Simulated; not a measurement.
# Ni2Ag2Se2, r2SCANh: a self-consistent calculation at fixed positions

Program: an electronic-structure code (development build), plane waves with its own PAW datasets. The cell is a known structure type with other elements put in, at an estimated volume. It was generated, and needn't be a real material.

## Input

Lengths are in Å, energies in eV and positions fractional. Keys for the starting density, mixing and convergence are left out.

```yaml
crystal:
  lattice:
    - [4.111904, 0.0, 0.0]
    - [0.0, 4.076845, 0.0]
    - [0.0, 0.0, 6.320612]
  atoms:
    - { symbol: Ni, position: [0.25, 0.75, 0.105], spin: 2.0 }
    - { symbol: Ni, position: [0.75, 0.25, 0.895], spin: 2.0 }
    - { symbol: Ag, position: [0.25, 0.25, 0.449], spin: 0.0 }
    - { symbol: Ag, position: [0.75, 0.75, 0.551], spin: 0.0 }
    - { symbol: Se, position: [0.25, 0.25, 0.873], spin: 0.0 }
    - { symbol: Se, position: [0.75, 0.75, 0.127], spin: 0.0 }
kpoints:
  mp_grid: { grid: [5, 5, 3], shift: [0, 0, 0] }
magnetization:
  spin_polarized: true
scf:
  occupations: { method: fermi_dirac, width: 0.0628 }
hamiltonian:
  pseudopotentials: { kind: paw }
  xc: r2scanh
basis:
  ecutwfc: 500
```

## Result

- Free energy: -37849.2492 eV per cell, -6308.2082 eV per atom (its zero depends on the PAW datasets)
- Energy extrapolated to zero smearing: -37849.2430 eV per cell
- Valence electrons: 106
- k-points at the start of the run: 18
- Spin: collinear
- Total spin moment of the cell: about 1.5 μB

Electrons near each atom are the smooth valence density's integral over a sphere (radii in Å: Ni 1.38, Ag 1.40, Se 1.40). The spheres may overlap, only waves up to 11 Å⁻¹ are summed, and the values aren't ionic charges. The spin moments are the program's own, from other spheres that don't overlap.

| Atom | Electrons | Spin moment, μB |
|---|---|---|
| Ni 1 | 18.31 | 0.61 |
| Ni 2 | 18.31 | 0.61 |
| Ag 3 | 17.93 | 0.00 |
| Ag 4 | 17.93 | 0.00 |
| Se 5 | 15.65 | 0.09 |
| Se 6 | 15.65 | 0.09 |

Long-wave Fourier components of the smooth valence density, as its integral over the cell times exp(-iG·r), in electrons:

| h k l | d, Å | Re | Im |
|---|---|---|---|
| 0 0 1 | 6.321 | 14.1 | 0.00 |
| 1 0 1 | 3.447 | -9.56 | 0.00 |
| 1 0 -1 | 3.447 | 9.56 | 0.00 |
| 0 1 1 | 3.426 | 25.9 | 0.00 |
| 0 1 -1 | 3.426 | -25.9 | 0.00 |
| 0 0 2 | 3.160 | 27.4 | 0.00 |
| 1 1 0 | 2.895 | -19.0 | 0.00 |
| 1 -1 0 | 2.895 | 19.0 | 0.00 |
| 1 1 1 | 2.632 | 28.0 | 0.00 |
| 1 1 -1 | 2.632 | 28.0 | 0.00 |
| 1 -1 1 | 2.632 | -28.0 | 0.00 |
| 1 -1 -1 | 2.632 | -28.0 | 0.00 |
| 1 0 2 | 2.506 | 8.12 | 0.00 |
| 1 0 -2 | 2.506 | -8.12 | 0.00 |

This state isn't known to be the ground state.
